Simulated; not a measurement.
# NiO, HSE06: a self-consistent calculation at fixed positions

Program: an electronic-structure code (development build), plane waves with its own PAW datasets. The cell is a known structure type with other elements put in, at an estimated volume. It was generated, and needn't be a real material.

## Input

Lengths are in Å, energies in eV and positions fractional. Keys for the starting density, mixing and convergence are left out.

```yaml
crystal:
  lattice:
    - [0.0, 2.019103, 2.019103]
    - [2.019103, 0.0, 2.019103]
    - [2.019103, 2.019103, 0.0]
  atoms:
    - { symbol: Ni, position: [0.0, 0.0, 0.0], spin: 2.0 }
    - { symbol: O, position: [0.5, 0.5, 0.5] }
kpoints:
  mp_grid: { grid: [8, 8, 8], shift: [0, 0, 0] }
magnetization:
  spin_polarized: true
scf:
  occupations: { method: fermi_dirac, width: 0.0304 }
hamiltonian:
  pseudopotentials: { kind: paw }
  xc: hse06
basis:
  ecutwfc: 420
```

## Result

- Free energy: -6405.0307 eV per cell, -3202.5154 eV per atom (its zero depends on the PAW datasets)
- Energy extrapolated to zero smearing: -6405.0307 eV per cell
- Valence electrons: 24
- k-points at the start of the run: 29
- Spin: collinear
- Total spin moment of the cell: about 2.0 μB

Electrons near each atom are the smooth valence density's integral over a sphere (radii in Å: Ni 1.38, O 0.95). The spheres may overlap, only waves up to 11 Å⁻¹ are summed, and the values aren't ionic charges. The spin moments are the program's own, from other spheres that don't overlap.

| Atom | Electrons | Spin moment, μB |
|---|---|---|
| Ni 1 | 17.95 | 1.70 |
| O 2 | 5.88 | 0.26 |

Long-wave Fourier components of the smooth valence density, as its integral over the cell times exp(-iG·r), in electrons:

| h k l | d, Å | Re | Im |
|---|---|---|---|
| 0 0 1 | 2.332 | 8.07 | 0.00 |
| 0 1 0 | 2.332 | 8.07 | 0.00 |
| 1 0 0 | 2.332 | 8.07 | 0.00 |
| 1 1 1 | 2.332 | 8.07 | 0.00 |
| 0 1 1 | 2.019 | 13.7 | 0.00 |
| 1 0 1 | 2.019 | 13.7 | 0.00 |
| 1 1 0 | 2.019 | 13.7 | 0.00 |
| 0 1 -1 | 1.428 | 9.01 | 0.00 |
| 1 0 -1 | 1.428 | 9.01 | 0.00 |
| 1 1 2 | 1.428 | 9.01 | 0.00 |
| 1 2 1 | 1.428 | 9.01 | 0.00 |
| 1 -1 0 | 1.428 | 9.01 | 0.00 |
| 2 1 1 | 1.428 | 9.01 | 0.00 |
| 0 1 2 | 1.218 | 4.78 | 0.00 |

This state isn't known to be the ground state.
